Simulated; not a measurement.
# O8As2Dy2, PBE: a self-consistent calculation at fixed positions

Program: an electronic-structure code (development build), plane waves with its own PAW datasets. The cell is strained, with displaced atoms. It was generated, and needn't be a real material.

## Input

Lengths are in Å, energies in eV and positions fractional. Keys for the starting density, mixing and convergence are left out.

```yaml
crystal:
  lattice:
    - [-3.568684, 3.604459, 3.264697]
    - [3.529755, -3.460184, 3.059435]
    - [3.484706, 3.376205, -3.103051]
  atoms:
    - { symbol: O, position: [0.509215, 0.32688, 0.176269] }
    - { symbol: O, position: [0.067931, 0.388256, 0.306758] }
    - { symbol: O, position: [0.144061, 0.325539, 0.81427] }
    - { symbol: O, position: [0.073483, 0.750611, 0.680811] }
    - { symbol: O, position: [0.232615, 0.918199, 0.32338] }
    - { symbol: O, position: [0.67231, 0.489268, 0.815815] }
    - { symbol: O, position: [0.606247, 0.929797, 0.684993] }
    - { symbol: O, position: [0.674753, 0.863071, 0.189758] }
    - { symbol: As, position: [0.50575, 0.506373, 0.001439] }
    - { symbol: As, position: [0.243711, 0.745969, 0.49843] }
    - { symbol: Dy, position: [0.006253, 0.99647, 0.001076] }
    - { symbol: Dy, position: [0.7526, 0.245878, 0.505806] }
kpoints:
  mp_grid: { grid: [4, 4, 4], shift: [0.5, 0.0, 0.5] }
magnetization:
  spin_polarized: false
scf:
  occupations: { method: gaussian, width: 0.0187 }
  lower_state_search: "off"
hamiltonian:
  pseudopotentials: { kind: paw }
  xc: pbe
basis:
  ecutwfc: 420
```

## Result

- Free energy: -35459.7442 eV per cell, -2954.9787 eV per atom (its zero depends on the PAW datasets)
- Energy extrapolated to zero smearing: -35459.7361 eV per cell
- Valence electrons: 118
- k-points at the start of the run: 32
- Spin: not polarised

Electrons near each atom are the smooth valence density's integral over a sphere (radii in Å: O 0.95, As 1.40, Dy 1.40). The spheres may overlap, only waves up to 11 Å⁻¹ are summed, and the values aren't ionic charges.

| Atom | Electrons |
|---|---|
| O 1 | 5.86 |
| O 2 | 5.80 |
| O 3 | 5.77 |
| O 4 | 5.83 |
| O 5 | 5.91 |
| O 6 | 5.82 |
| O 7 | 5.76 |
| O 8 | 5.81 |
| As 9 | 16.91 |
| As 10 | 17.04 |
| Dy 11 | 17.89 |
| Dy 12 | 17.93 |

Long-wave Fourier components of the smooth valence density, as its integral over the cell times exp(-iG·r), in electrons:

| h k l | d, Å | Re | Im |
|---|---|---|---|
| 1 -1 0 | 5.004 | -0.53 | -0.47 |
| 0 0 1 | 4.888 | 0.00 | 0.27 |
| 1 0 0 | 4.793 | 3.64 | 2.66 |
| 1 0 -1 | 4.721 | 1.93 | -2.21 |
| 0 1 0 | 4.668 | 2.55 | -1.98 |
| 0 1 -1 | 4.580 | 1.08 | 2.83 |
| 1 -1 -1 | 3.506 | 55.3 | -0.35 |
| 1 -1 1 | 3.487 | 55.7 | -1.71 |
| 1 1 -1 | 3.159 | 0.16 | -1.31 |
| 2 -1 0 | 2.874 | -6.21 | 3.32 |
| 2 -1 -1 | 2.864 | -3.31 | -5.68 |
| 1 0 1 | 2.818 | -5.57 | 3.86 |
| 0 1 1 | 2.797 | -4.21 | -4.60 |
| 1 -2 0 | 2.794 | -5.64 | 4.01 |

This state isn't known to be the ground state.
